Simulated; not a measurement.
# GdPb3, a composed functional: a self-consistent calculation at fixed positions

Program: an electronic-structure code (development build), plane waves with its own PAW datasets. The cell matches entry 1523856 of the Crystallography Open Database, at 1.006 times its volume per atom.

## Input

Lengths are in Å, energies in eV and positions fractional. Keys for the starting density, mixing and convergence are left out.

```yaml
crystal:
  lattice:
    - [4.83818907, 0.0, 0.0]
    - [0.0, 4.83818907, 0.0]
    - [0.0, 0.0, 4.83818907]
  atoms:
    - { symbol: Gd, position: [0.0, 0.0, 0.0], spin: 7.0 }
    - { symbol: Pb, position: [0.0, 0.5, 0.5] }
    - { symbol: Pb, position: [0.5, 0.0, 0.5] }
    - { symbol: Pb, position: [0.5, 0.5, 0.0] }
kpoints:
  mp_grid: { grid: [2, 2, 2], shift: [0, 0, 0] }
magnetization:
  spin_polarized: true
scf:
  occupations: { method: fermi_dirac }
hamiltonian:
  pseudopotentials: { kind: paw }
  xc: { preset: r2scan0, exx: 0.243 }
basis:
  ecutwfc: 500
```

## Result

The hybrid ran on the mesh above. Its free energy and density were then corrected to a 4×4×4 mesh, by adding the change that an r2SCAN run showed between the two meshes.

- Free energy: -45100.9748 eV per cell, -11275.2437 eV per atom (its zero depends on the PAW datasets)
- Valence electrons: 60
- Spin: collinear
- Total spin moment of the cell: about 7.8 μB

Electrons near each atom are the smooth valence density's integral over a sphere (radii in Å: Gd 1.40, Pb 1.40). The spheres may overlap, only waves up to 11 Å⁻¹ are summed, and the values aren't ionic charges. The spin moments are the program's own, from other spheres that don't overlap.

| Atom | Electrons | Spin moment, μB |
|---|---|---|
| Gd 1 | 15.55 | 7.09 |
| Pb 2 | 12.06 | -0.10 |
| Pb 3 | 12.08 | -0.03 |
| Pb 4 | 12.06 | -0.10 |

Long-wave Fourier components of the smooth valence density, as its integral over the cell times exp(-iG·r), in electrons:

| h k l | d, Å | Re | Im |
|---|---|---|---|
| 0 0 1 | 4.838 | 3.25 | 0.00 |
| 0 1 0 | 4.838 | 3.26 | 0.00 |
| 1 0 0 | 4.838 | 3.25 | 0.00 |
| 0 1 1 | 3.421 | 2.80 | 0.00 |
| 0 1 -1 | 3.421 | 2.80 | 0.00 |
| 1 0 1 | 3.421 | 2.85 | 0.00 |
| 1 0 -1 | 3.421 | 2.85 | 0.00 |
| 1 1 0 | 3.421 | 2.80 | 0.00 |
| 1 -1 0 | 3.421 | 2.80 | 0.00 |
| 1 1 1 | 2.793 | 30.4 | 0.00 |
| 1 1 -1 | 2.793 | 30.4 | 0.00 |
| 1 -1 1 | 2.793 | 30.4 | 0.00 |
| 1 -1 -1 | 2.793 | 30.4 | 0.00 |
| 0 0 2 | 2.419 | 25.5 | 0.00 |

This state isn't known to be the ground state.
